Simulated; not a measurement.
# LaRu2Si2, r2SCAN +U: a self-consistent calculation at fixed positions

Program: an electronic-structure code (development build), plane waves with its own PAW datasets. The cell is strained, with displaced atoms. It was generated, and needn't be a real material.

## Input

Lengths are in Å, energies in eV and positions fractional. Keys for the starting density, mixing and convergence are left out.

```yaml
crystal:
  lattice:
    - [0.037348, 4.174323, 0.109231]
    - [4.135116, 0.037348, 0.001295]
    - [2.084705, 1.977042, -5.009855]
  atoms:
    - { symbol: La, position: [0.984247, 0.947657, 0.069891] }
    - { symbol: Ru, position: [0.771561, 0.277384, 0.438951] }
    - { symbol: Ru, position: [0.233516, 0.737565, 0.526116] }
    - { symbol: Si, position: [0.400578, 0.340017, 0.278737] }
    - { symbol: Si, position: [0.60785, 0.601964, 0.812709] }
kpoints:
  mp_grid: { grid: [5, 5, 4], shift: [0.0, 0.0, 0.0] }
magnetization:
  spin_polarized: false
scf:
  occupations: { method: tetrahedron }
  lower_state_search: "off"
hamiltonian:
  pseudopotentials: { kind: paw }
  xc: r2scan
  hubbard:
    projectors: all-electron-ortho-atomic
    sites: [{ species: La, l: f, u_eff: 2.56 }]
basis:
  ecutwfc: 500
```

## Result

- Free energy: -19325.7910 eV per cell, -3865.1582 eV per atom (its zero depends on the PAW datasets)
- Valence electrons: 51
- k-points at the start of the run: 51
- Spin: not polarised

Electrons near each atom are the smooth valence density's integral over a sphere (radii in Å: La 1.40, Ru 1.40, Si 1.40). The spheres may overlap, only waves up to 11 Å⁻¹ are summed, and the values aren't ionic charges.

| Atom | Electrons |
|---|---|
| La 1 | 8.37 |
| Ru 2 | 15.61 |
| Ru 3 | 15.31 |
| Si 4 | 4.64 |
| Si 5 | 3.48 |

Eigenvalues of the Hubbard occupation matrices (for one spin):

- La 1 4f: 0.01 0.01 0.01 0.01 0.02 0.02 0.02

Long-wave Fourier components of the smooth valence density, as its integral over the cell times exp(-iG·r), in electrons:

| h k l | d, Å | Re | Im |
|---|---|---|---|
| 0 0 1 | 5.060 | -18.3 | -6.19 |
| 1 0 0 | 3.927 | 5.61 | 0.64 |
| 0 1 1 | 3.828 | -0.82 | -0.50 |
| 0 1 0 | 3.827 | -0.04 | 1.49 |
| 1 0 1 | 3.787 | 6.57 | -0.77 |
| 1 1 1 | 2.963 | -13.2 | -1.28 |
| 1 -1 0 | 2.910 | -13.3 | -1.93 |
| 1 0 -1 | 2.691 | -3.07 | 2.62 |
| 0 1 2 | 2.614 | 10.1 | -0.60 |
| 0 1 -1 | 2.614 | 9.46 | 1.46 |
| 1 1 0 | 2.598 | 19.0 | 0.25 |
| 1 -1 -1 | 2.563 | 19.0 | -0.60 |
| 1 0 2 | 2.559 | -3.99 | -3.89 |
| 0 0 2 | 2.530 | 14.1 | 1.57 |

This state isn't known to be the ground state.
